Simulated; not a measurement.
# V2Mg2O6, PBE: a self-consistent calculation at fixed positions

Program: an electronic-structure code (development build), plane waves with its own PAW datasets. The cell is strained, with displaced atoms. It was generated, and needn't be a real material.

## Input

Lengths are in Å, energies in eV and positions fractional. Keys for the starting density, mixing and convergence are left out.

```yaml
crystal:
  lattice:
    - [5.416244, 0.027009, 0.010345]
    - [2.682552, -5.097389, 0.03285]
    - [-0.010243, 0.028949, -5.319463]
  atoms:
    - { symbol: V, position: [0.331573, 0.348003, 0.99562] }
    - { symbol: V, position: [0.66444, 0.643213, 0.005555] }
    - { symbol: Mg, position: [0.192139, 0.61562, 0.498092] }
    - { symbol: Mg, position: [0.808684, 0.378673, 0.496506] }
    - { symbol: O, position: [0.495431, 0.50296, 0.745155] }
    - { symbol: O, position: [0.998551, 0.505138, 0.24718] }
    - { symbol: O, position: [0.501784, 0.503889, 0.248137] }
    - { symbol: O, position: [0.001776, 0.497689, 0.752897] }
    - { symbol: O, position: [0.998517, 0.996548, 0.503906] }
    - { symbol: O, position: [0.497166, 0.011694, 0.999412] }
kpoints:
  mp_grid: { grid: [4, 4, 4], shift: [0.0, 0.0, 0.0] }
magnetization:
  spin_polarized: true
scf:
  occupations: { method: tetrahedron }
hamiltonian:
  pseudopotentials: { kind: paw }
  xc: pbe
basis:
  ecutwfc: 420
```

## Result

- Free energy: -13083.6591 eV per cell, -1308.3659 eV per atom (its zero depends on the PAW datasets)
- Valence electrons: 82
- k-points at the start of the run: 36
- Spin: collinear
- Total spin moment of the cell: about 2.0 μB

Electrons near each atom are the smooth valence density's integral over a sphere (radii in Å: V 1.40, Mg 1.40, O 0.95). The spheres may overlap, only waves up to 11 Å⁻¹ are summed, and the values aren't ionic charges. The spin moments are the program's own, from other spheres that don't overlap.

| Atom | Electrons | Spin moment, μB |
|---|---|---|
| V 1 | 12.93 | 0.86 |
| V 2 | 12.61 | 1.12 |
| Mg 3 | 10.06 | 0.00 |
| Mg 4 | 9.97 | 0.00 |
| O 5 | 5.73 | -0.03 |
| O 6 | 5.71 | -0.04 |
| O 7 | 5.75 | -0.03 |
| O 8 | 5.70 | -0.04 |
| O 9 | 5.53 | -0.44 |
| O 10 | 5.71 | -0.10 |

Long-wave Fourier components of the smooth valence density, as its integral over the cell times exp(-iG·r), in electrons:

| h k l | d, Å | Re | Im |
|---|---|---|---|
| 0 0 1 | 5.319 | 4.25 | -0.19 |
| 0 1 0 | 5.111 | -36.2 | -0.52 |
| 1 0 0 | 4.806 | -4.20 | -0.29 |
| 1 1 0 | 4.766 | -1.81 | 0.22 |
| 0 1 -1 | 3.705 | -0.79 | -0.98 |
| 0 1 1 | 3.665 | 0.58 | -0.21 |
| 1 0 1 | 3.569 | -23.4 | -0.17 |
| 1 1 -1 | 3.565 | -22.3 | -0.27 |
| 1 0 -1 | 3.563 | -25.1 | -0.28 |
| 1 1 1 | 3.535 | -23.6 | -0.22 |
| 1 -1 0 | 2.897 | 3.42 | -0.26 |
| 1 2 0 | 2.871 | 2.85 | 1.59 |
| 2 1 0 | 2.708 | 19.9 | 1.12 |
| 0 0 2 | 2.660 | 20.0 | -0.18 |

This state isn't known to be the ground state.
